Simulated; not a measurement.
# Cd2Pb4, PBE: a self-consistent calculation at fixed positions

Program: an electronic-structure code (development build), plane waves with its own PAW datasets. The cell is a known structure type with other elements put in, at an estimated volume. It was generated, and needn't be a real material.

## Input

Lengths are in Å, energies in eV and positions fractional. Keys for the starting density, mixing and convergence are left out.

```yaml
crystal:
  lattice:
    - [3.915511, 0.0, 0.0]
    - [-1.957755, 3.390934, 0.0]
    - [0.0, 0.0, 12.623829]
  atoms:
    - { symbol: Cd, position: [0.33333, 0.66667, 0.0] }
    - { symbol: Cd, position: [0.66666, 0.33333, 0.5] }
    - { symbol: Pb, position: [0.33333, 0.66667, 0.375] }
    - { symbol: Pb, position: [0.66666, 0.33333, 0.875] }
    - { symbol: Pb, position: [0.0, 0.0, 0.625] }
    - { symbol: Pb, position: [0.0, 0.0, 0.125] }
kpoints:
  mp_grid: { grid: [5, 5, 2], shift: [0.0, 0.0, 0.5] }
magnetization:
  spin_polarized: false
scf:
  occupations: { method: fermi_dirac }
  lower_state_search: "off"
hamiltonian:
  pseudopotentials: { kind: paw }
  xc: pbe
basis:
  ecutwfc: 420
```

## Result

- Free energy: -64131.3013 eV per cell, -10688.5502 eV per atom (its zero depends on the PAW datasets)
- Energy extrapolated to zero smearing: -64131.2399 eV per cell
- Valence electrons: 96
- k-points at the start of the run: 5
- Spin: not polarised

Electrons near each atom are the smooth valence density's integral over a sphere (radii in Å: Cd 1.40, Pb 1.40). The spheres may overlap, only waves up to 11 Å⁻¹ are summed, and the values aren't ionic charges.

| Atom | Electrons |
|---|---|
| Cd 1 | 19.10 |
| Cd 2 | 19.10 |
| Pb 3 | 12.08 |
| Pb 4 | 12.08 |
| Pb 5 | 12.08 |
| Pb 6 | 12.08 |

Long-wave Fourier components of the smooth valence density, as its integral over the cell times exp(-iG·r), in electrons:

| h k l | d, Å | Re | Im |
|---|---|---|---|
| 0 0 2 | 6.312 | 36.1 | 0.00 |
| 1 0 0 | 3.391 | -6.09 | 0.00 |
| 0 1 0 | 3.391 | -6.09 | 0.00 |
| 1 -1 0 | 3.391 | -6.09 | 0.00 |
| 0 1 1 | 3.275 | 9.96 | 14.7 |
| 0 1 -1 | 3.275 | -9.96 | 14.7 |
| 1 0 1 | 3.275 | -9.96 | -14.7 |
| 1 0 -1 | 3.275 | 9.96 | -14.7 |
| 1 -1 1 | 3.275 | 9.96 | 14.7 |
| 1 -1 -1 | 3.275 | -9.96 | 14.7 |
| 0 0 4 | 3.156 | -3.53 | 0.00 |
| 1 0 2 | 2.987 | -13.4 | -22.3 |
| 1 0 -2 | 2.987 | -13.4 | 22.3 |
| 0 1 2 | 2.987 | -13.4 | -22.3 |

This state isn't known to be the ground state.
